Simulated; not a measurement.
# Ca2Sb2Cu2, a composed functional: a self-consistent calculation at fixed positions

Program: an electronic-structure code (development build), plane waves with its own PAW datasets. The cell matches entry 1540131 of the Crystallography Open Database, at 1.028 times its volume per atom.

## Input

Lengths are in Å, energies in eV and positions fractional. Keys for the starting density, mixing and convergence are left out.

```yaml
crystal:
  lattice:
    - [4.492324, 0.0, 0.0]
    - [-2.246162, 3.890468, 0.0]
    - [0.0, 0.0, 8.22163]
  atoms:
    - { symbol: Ca, position: [0.0, 0.0, 0.0] }
    - { symbol: Ca, position: [0.0, 0.0, 0.5] }
    - { symbol: Sb, position: [0.3333, 0.6667, 0.75] }
    - { symbol: Sb, position: [0.6666, 0.3333, 0.25] }
    - { symbol: Cu, position: [0.3333, 0.6667, 0.25] }
    - { symbol: Cu, position: [0.6666, 0.3333, 0.75] }
kpoints:
  mp_grid: { grid: [5, 5, 3], shift: [0.0, 0.0, 0.0] }
magnetization:
  spin_polarized: false
scf:
  occupations: { method: fermi_dirac }
  lower_state_search: "off"
hamiltonian:
  pseudopotentials: { kind: paw }
  xc:
    exchange: { pbe: { weight: 1.0, kappa: 0.805, mu: 0.1585 } }
    correlation: pbesol
basis:
  ecutwfc: 420
```

## Result

- Free energy: -29700.8492 eV per cell, -4950.1415 eV per atom (its zero depends on the PAW datasets)
- Energy extrapolated to zero smearing: -29700.8331 eV per cell
- Valence electrons: 88
- k-points at the start of the run: 18
- Spin: not polarised

Electrons near each atom are the smooth valence density's integral over a sphere (radii in Å: Ca 1.40, Sb 1.40, Cu 1.40). The spheres may overlap, only waves up to 11 Å⁻¹ are summed, and the values aren't ionic charges.

| Atom | Electrons |
|---|---|
| Ca 1 | 8.42 |
| Ca 2 | 8.42 |
| Sb 3 | 13.27 |
| Sb 4 | 13.27 |
| Cu 5 | 18.53 |
| Cu 6 | 18.53 |

Long-wave Fourier components of the smooth valence density, as its integral over the cell times exp(-iG·r), in electrons:

| h k l | d, Å | Re | Im |
|---|---|---|---|
| 0 0 2 | 4.111 | -40.9 | 0.00 |
| 0 1 0 | 3.890 | -13.4 | 0.00 |
| 1 0 0 | 3.890 | -13.4 | -0.01 |
| 1 -1 0 | 3.890 | -13.4 | -0.01 |
| 0 1 1 | 3.517 | 9.47 | 0.00 |
| 0 1 -1 | 3.517 | -9.47 | 0.00 |
| 1 0 1 | 3.517 | -9.47 | 0.00 |
| 1 0 -1 | 3.517 | 9.47 | 0.00 |
| 1 -1 1 | 3.517 | 9.47 | 0.00 |
| 1 -1 -1 | 3.517 | -9.47 | 0.00 |
| 0 1 2 | 2.826 | 33.2 | 0.00 |
| 0 1 -2 | 2.826 | 33.2 | 0.00 |
| 1 0 2 | 2.826 | 33.2 | 0.01 |
| 1 0 -2 | 2.826 | 33.2 | 0.01 |

This state isn't known to be the ground state.
